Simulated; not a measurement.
# LiBa2OsO6, a composed functional: a self-consistent calculation at fixed positions

Program: an electronic-structure code (development build), plane waves with its own PAW datasets. The cell is strained, with displaced atoms. It was generated, and needn't be a real material.

## Input

Lengths are in Å, energies in eV and positions fractional. Keys for the starting density, mixing and convergence are left out.

```yaml
crystal:
  lattice:
    - [0.18036, 4.265359, 4.199108]
    - [3.981698, 0.264528, 4.11494]
    - [4.031212, 4.230705, 0.215015]
  atoms:
    - { symbol: Li, position: [0.521964, 0.488919, 0.490099] }
    - { symbol: Ba, position: [0.238783, 0.243281, 0.280881] }
    - { symbol: Ba, position: [0.748213, 0.73769, 0.764574] }
    - { symbol: Os, position: [0.997067, 0.997243, 0.973317] }
    - { symbol: O, position: [0.731782, 0.248921, 0.252183] }
    - { symbol: O, position: [0.214152, 0.749355, 0.240904] }
    - { symbol: O, position: [0.234128, 0.764379, 0.763849] }
    - { symbol: O, position: [0.807817, 0.219803, 0.756041] }
    - { symbol: O, position: [0.235829, 0.25298, 0.775761] }
    - { symbol: O, position: [0.774342, 0.760934, 0.250888] }
kpoints:
  mp_grid: { grid: [4, 4, 4], shift: [0.5, 0.0, 0.5] }
magnetization:
  spin_polarized: false
scf:
  occupations: { method: fermi_dirac }
  lower_state_search: "off"
hamiltonian:
  pseudopotentials: { kind: paw }
  xc: { exchange: { rpw86: 0.42, slater: 0.58 }, correlation: lyp }
basis:
  ecutwfc: 420
```

## Result

- Free energy: -26421.9192 eV per cell, -2642.1919 eV per atom (its zero depends on the PAW datasets)
- Energy extrapolated to zero smearing: -26421.8414 eV per cell
- Valence electrons: 75
- k-points at the start of the run: 32
- Spin: not polarised

Electrons near each atom are the smooth valence density's integral over a sphere (radii in Å: Li 1.40, Ba 1.40, Os 1.40, O 0.95). The spheres may overlap, only waves up to 11 Å⁻¹ are summed, and the values aren't ionic charges.

| Atom | Electrons |
|---|---|
| Li 1 | 3.34 |
| Ba 2 | 7.43 |
| Ba 3 | 7.41 |
| Os 4 | 16.61 |
| O 5 | 5.62 |
| O 6 | 5.64 |
| O 7 | 5.82 |
| O 8 | 5.92 |
| O 9 | 5.59 |
| O 10 | 5.71 |

Long-wave Fourier components of the smooth valence density, as its integral over the cell times exp(-iG·r), in electrons:

| h k l | d, Å | Re | Im |
|---|---|---|---|
| 1 1 1 | 4.898 | 14.6 | 2.16 |
| 1 0 0 | 4.611 | 14.3 | 0.23 |
| 0 0 1 | 4.569 | 10.5 | 1.62 |
| 0 1 0 | 4.496 | 11.0 | 0.06 |
| 1 0 1 | 4.103 | 13.5 | 2.96 |
| 1 1 0 | 4.040 | 12.9 | 0.93 |
| 0 1 1 | 3.910 | 12.7 | 3.86 |
| 2 1 1 | 2.988 | 9.71 | 4.65 |
| 1 1 2 | 2.912 | 7.51 | -0.19 |
| 1 2 1 | 2.853 | 7.58 | 5.21 |
| 0 1 -1 | 2.780 | 7.23 | -1.03 |
| 1 0 -1 | 2.769 | 6.95 | -2.93 |
| 1 -1 0 | 2.755 | 7.83 | -0.36 |
| 2 1 2 | 2.559 | 2.29 | 2.98 |

This state isn't known to be the ground state.
